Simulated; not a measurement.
# C3H8, r2SCAN: a self-consistent calculation at fixed positions

Program: an electronic-structure code (development build), plane waves with its own PAW datasets. The system is an isolated atom, molecule or cluster in a periodic box.

## Input

Lengths are in Å, energies in eV and positions fractional. Keys for the starting density, mixing and convergence are left out.

```yaml
crystal:
  lattice:
    - [11.901746, 0.0, 0.0]
    - [0.0, 12.643359, 0.0]
    - [0.0, 0.0, 11.944534]
  atoms:
    - { symbol: C, position: [0.560403786, 0.424411958, 0.453675257] }
    - { symbol: C, position: [0.447975068, 0.467981598, 0.49008991] }
    - { symbol: C, position: [0.466044136, 0.57420966, 0.553471297] }
    - { symbol: H, position: [0.609544748, 0.490249832, 0.420792824] }
    - { symbol: H, position: [0.544033939, 0.367552595, 0.389056554] }
    - { symbol: H, position: [0.60218638, 0.39293629, 0.518251297] }
    - { symbol: H, position: [0.408311416, 0.415920151, 0.546842394] }
    - { symbol: H, position: [0.393094368, 0.48435088, 0.418112041] }
    - { symbol: H, position: [0.487112254, 0.632447405, 0.49120985] }
    - { symbol: H, position: [0.390455252, 0.595176434, 0.595075498] }
    - { symbol: H, position: [0.536074495, 0.568109485, 0.610943446] }
kpoints:
  mp_grid: { grid: [1, 1, 1], shift: [0.0, 0.0, 0.0] }
magnetization:
  spin_polarized: false
scf:
  occupations: { method: fixed }
  lower_state_search: "off"
hamiltonian:
  pseudopotentials: { kind: paw }
  xc: r2scan
basis:
  ecutwfc: 500
```

## Result

- Free energy: -884.3991 eV per cell, -80.3999 eV per atom (its zero depends on the PAW datasets)
- Valence electrons: 20
- k-points at the start of the run: 1
- Spin: not polarised

Electrons near each atom are the smooth valence density's integral over a sphere (radii in Å: C 1.06, H 0.66). The spheres may overlap, only waves up to 11 Å⁻¹ are summed, and the values aren't ionic charges.

| Atom | Electrons |
|---|---|
| C 1 | 4.79 |
| C 2 | 4.68 |
| C 3 | 4.67 |
| H 4 | 0.88 |
| H 5 | 0.91 |
| H 6 | 1.01 |
| H 7 | 0.94 |
| H 8 | 0.88 |
| H 9 | 0.90 |
| H 10 | 0.92 |
| H 11 | 0.89 |

Long-wave Fourier components of the smooth valence density, as its integral over the cell times exp(-iG·r), in electrons:

| h k l | d, Å | Re | Im |
|---|---|---|---|
| 0 1 0 | 12.643 | -17.3 | -1.10 |
| 0 0 1 | 11.944 | -18.1 | -0.14 |
| 1 0 0 | 11.902 | -17.8 | -0.77 |
| 0 1 1 | 8.683 | 13.7 | 1.21 |
| 0 1 -1 | 8.683 | 17.6 | 0.94 |
| 1 1 0 | 8.666 | 16.6 | 1.63 |
| 1 -1 0 | 8.666 | 14.0 | 0.00 |
| 1 0 1 | 8.431 | 17.1 | 0.78 |
| 1 0 -1 | 8.431 | 15.0 | 0.71 |
| 1 1 1 | 7.014 | -14.1 | -1.67 |
| 1 1 -1 | 7.014 | -16.0 | -1.48 |
| 1 -1 1 | 7.014 | -15.3 | 0.06 |
| 1 -1 -1 | 7.014 | -10.1 | -0.05 |
| 0 2 0 | 6.322 | 10.6 | 1.88 |

This state isn't known to be the ground state.
